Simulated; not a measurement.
# TiCs2Cl6, a composed functional: a self-consistent calculation at fixed positions

Program: an electronic-structure code (development build), plane waves with its own PAW datasets. The cell is strained, with displaced atoms. It was generated, and needn't be a real material.

## Input

Lengths are in Å, energies in eV and positions fractional. Keys for the starting density, mixing and convergence are left out.

```yaml
crystal:
  lattice:
    - [0.050941, 5.238733, 5.120568]
    - [5.316257, -0.004169, 5.175678]
    - [5.134372, 5.111959, 0.177715]
  atoms:
    - { symbol: Ti, position: [0.01589, 0.975353, 0.010109] }
    - { symbol: Cs, position: [0.234498, 0.22576, 0.247518] }
    - { symbol: Cs, position: [0.716132, 0.7573, 0.765646] }
    - { symbol: Cl, position: [0.765423, 0.235331, 0.225599] }
    - { symbol: Cl, position: [0.258957, 0.77163, 0.21311] }
    - { symbol: Cl, position: [0.225152, 0.760108, 0.778947] }
    - { symbol: Cl, position: [0.77575, 0.234437, 0.760368] }
    - { symbol: Cl, position: [0.249758, 0.245998, 0.750231] }
    - { symbol: Cl, position: [0.762821, 0.76526, 0.237236] }
kpoints:
  mp_grid: { grid: [3, 3, 3], shift: [0.0, 0.0, 0.5] }
magnetization:
  spin_polarized: false
scf:
  occupations: { method: fermi_dirac }
  lower_state_search: "off"
hamiltonian:
  pseudopotentials: { kind: paw }
  xc: { exchange: r2scan, correlation: pbesol }
basis:
  ecutwfc: 500
```

## Result

- Free energy: -20438.3349 eV per cell, -2270.9261 eV per atom (its zero depends on the PAW datasets)
- Energy extrapolated to zero smearing: -20438.3348 eV per cell
- Valence electrons: 72
- k-points at the start of the run: 14
- Spin: not polarised

Electrons near each atom are the smooth valence density's integral over a sphere (radii in Å: Ti 1.40, Cs 1.40, Cl 1.28). The spheres may overlap, only waves up to 11 Å⁻¹ are summed, and the values aren't ionic charges.

| Atom | Electrons |
|---|---|
| Ti 1 | 10.73 |
| Cs 2 | 6.69 |
| Cs 3 | 6.70 |
| Cl 4 | 6.23 |
| Cl 5 | 6.26 |
| Cl 6 | 6.26 |
| Cl 7 | 6.22 |
| Cl 8 | 6.21 |
| Cl 9 | 6.24 |

Long-wave Fourier components of the smooth valence density, as the integral over the cell of the density times exp(-iG·r), in electrons:

| h k l | d, Å | Re | Im |
|---|---|---|---|
| 0 1 0 | 6.030 | 14.3 | 1.36 |
| 1 1 1 | 6.028 | 12.0 | -0.36 |
| 1 0 0 | 5.944 | 11.9 | -1.09 |
| 0 0 1 | 5.753 | 14.8 | -0.42 |
| 0 1 1 | 5.194 | 9.37 | 1.51 |
| 1 0 1 | 5.175 | 9.10 | -2.46 |
| 1 1 0 | 5.054 | 9.07 | -1.98 |
| 1 -1 0 | 3.715 | 7.51 | -0.59 |
| 1 2 1 | 3.708 | 7.35 | 2.72 |
| 2 1 1 | 3.662 | 7.20 | 4.31 |
| 1 1 2 | 3.619 | 7.83 | 0.01 |
| 0 1 -1 | 3.572 | 7.45 | 4.27 |
| 1 0 -1 | 3.542 | 7.27 | -0.06 |
| 0 2 1 | 3.180 | 4.24 | 1.68 |

This state isn't known to be the ground state.
